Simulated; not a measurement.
# Hf4As4, a composed functional: a self-consistent calculation at fixed positions

Program: an electronic-structure code (development build), plane waves with its own PAW datasets. The cell is a known structure type with other elements put in, at an estimated volume. It was generated, and needn't be a real material.

## Input

Lengths are in Å, energies in eV and positions fractional. Keys for the starting density, mixing and convergence are left out.

```yaml
crystal:
  lattice:
    - [1.947367, 3.372937, 0.0]
    - [-1.947367, 3.372937, 0.0]
    - [0.0, 0.0, 13.173904]
  atoms:
    - { symbol: Hf, position: [0.33333, 0.33334, 0.117] }
    - { symbol: Hf, position: [0.66666, 0.66667, 0.617] }
    - { symbol: Hf, position: [0.33333, 0.33334, 0.383] }
    - { symbol: Hf, position: [0.66667, 0.66667, 0.883] }
    - { symbol: As, position: [0.0, 0.0, 0.0] }
    - { symbol: As, position: [0.0, 0.0, 0.5] }
    - { symbol: As, position: [0.66667, 0.66666, 0.25] }
    - { symbol: As, position: [0.33334, 0.33333, 0.75] }
kpoints:
  mp_grid: { grid: [3, 3, 1], shift: [0, 0, 0] }
magnetization:
  spin_polarized: false
scf:
  occupations: { method: fermi_dirac }
hamiltonian:
  pseudopotentials: { kind: paw }
  xc:
    exchange: pbe
    correlation: pbe
    exx: { coeff: 0.421, omega: 0.167 }
basis:
  ecutwfc: 420
```

## Result

The hybrid ran on the mesh above. Its free energy and density were then corrected to a 5×5×2 mesh, by adding the change that a PBE run showed between the two meshes.

- Free energy: -82329.3226 eV per cell, -10291.1653 eV per atom (its zero depends on the PAW datasets)
- Valence electrons: 164
- k-points at the start of the run: 3
- Spin: not polarised

Electrons near each atom are the smooth valence density's integral over a sphere (radii in Å: Hf 1.40, As 1.40). The spheres may overlap, only waves up to 11 Å⁻¹ are summed, and the values aren't ionic charges.

| Atom | Electrons |
|---|---|
| Hf 1 | 23.74 |
| Hf 2 | 23.74 |
| Hf 3 | 23.74 |
| Hf 4 | 23.74 |
| As 5 | 14.46 |
| As 6 | 14.46 |
| As 7 | 14.23 |
| As 8 | 14.23 |

Long-wave Fourier components of the smooth valence density, as its integral over the cell times exp(-iG·r), in electrons:

| h k l | d, Å | Re | Im |
|---|---|---|---|
| 0 0 2 | 6.587 | 9.36 | 0.00 |
| 0 1 0 | 3.373 | -26.2 | 0.00 |
| 1 0 0 | 3.373 | -26.2 | 0.00 |
| 1 1 0 | 3.373 | -26.2 | 0.00 |
| 0 0 4 | 3.293 | -28.7 | 0.00 |
| 0 1 1 | 3.268 | -23.9 | 0.00 |
| 0 1 -1 | 3.268 | 23.9 | 0.00 |
| 1 0 1 | 3.268 | -23.9 | 0.00 |
| 1 0 -1 | 3.268 | 23.9 | 0.00 |
| 1 1 1 | 3.268 | 23.9 | 0.00 |
| 1 1 -1 | 3.268 | -23.9 | 0.00 |
| 0 1 2 | 3.002 | 26.7 | 0.00 |
| 0 1 -2 | 3.002 | 26.7 | 0.00 |
| 1 0 2 | 3.002 | 26.7 | 0.00 |

This state isn't known to be the ground state.
